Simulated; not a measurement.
# Se4Tl2Fe2, PBE: a self-consistent calculation at fixed positions

Program: an electronic-structure code (development build), plane waves with its own PAW datasets. The cell is strained, with displaced atoms. It was generated, and needn't be a real material.

## Input

Lengths are in Å, energies in eV and positions fractional. Keys for the starting density, mixing and convergence are left out.

```yaml
crystal:
  lattice:
    - [0.024953, 5.608556, -0.044231]
    - [6.084035, -2.777069, 0.015795]
    - [3.424534, 0.065758, -6.38216]
  atoms:
    - { symbol: Se, position: [0.548309, 0.062477, 0.72911] }
    - { symbol: Se, position: [0.4538, 0.920352, 0.285937] }
    - { symbol: Tl, position: [0.155687, 0.319425, 0.389802] }
    - { symbol: Tl, position: [0.812646, 0.633748, 0.634008] }
    - { symbol: Fe, position: [0.252655, 0.022625, 0.996882] }
    - { symbol: Fe, position: [0.746899, 0.989331, 0.016028] }
    - { symbol: Se, position: [0.169239, 0.356536, 0.908646] }
    - { symbol: Se, position: [0.80962, 0.645769, 0.090542] }
kpoints:
  mp_grid: { grid: [4, 4, 3], shift: [0.0, 0.5, 0.5] }
magnetization:
  spin_polarized: false
scf:
  occupations: { method: fermi_dirac }
  lower_state_search: "off"
hamiltonian:
  pseudopotentials: { kind: paw }
  xc: pbe
basis:
  ecutwfc: 420
```

## Result

- Free energy: -53727.1889 eV per cell, -6715.8986 eV per atom (its zero depends on the PAW datasets)
- Energy extrapolated to zero smearing: -53727.0646 eV per cell
- Valence electrons: 122
- k-points at the start of the run: 24
- Spin: not polarised

Electrons near each atom are the smooth valence density's integral over a sphere (radii in Å: Se 1.40, Tl 1.40, Fe 1.40). The spheres may overlap, only waves up to 11 Å⁻¹ are summed, and the values aren't ionic charges.

| Atom | Electrons |
|---|---|
| Se 1 | 14.99 |
| Se 2 | 15.00 |
| Tl 3 | 11.09 |
| Tl 4 | 11.12 |
| Fe 5 | 15.71 |
| Fe 6 | 15.86 |
| Se 7 | 14.99 |
| Se 8 | 14.94 |

Long-wave Fourier components of the smooth valence density, as its integral over the cell times exp(-iG·r), in electrons:

| h k l | d, Å | Re | Im |
|---|---|---|---|
| 0 0 1 | 6.378 | 32.8 | 0.30 |
| 0 1 1 | 5.625 | 29.7 | -2.45 |
| 0 1 0 | 5.369 | 24.9 | -1.22 |
| 1 0 0 | 4.972 | -5.62 | 1.91 |
| 1 -1 0 | 4.970 | -2.84 | 2.16 |
| 1 0 1 | 4.458 | 2.44 | 1.22 |
| 1 -1 -1 | 4.380 | 6.30 | 1.18 |
| 0 1 2 | 3.588 | 25.0 | -2.03 |
| 1 -1 1 | 3.580 | 13.2 | -1.54 |
| 1 0 -1 | 3.541 | 10.2 | 0.90 |
| 0 1 -1 | 3.392 | 3.10 | 2.23 |
| 1 1 1 | 3.297 | -23.8 | 0.80 |
| 1 -2 -1 | 3.264 | -15.8 | -2.06 |
| 0 0 2 | 3.189 | 12.1 | 0.07 |

This state isn't known to be the ground state.
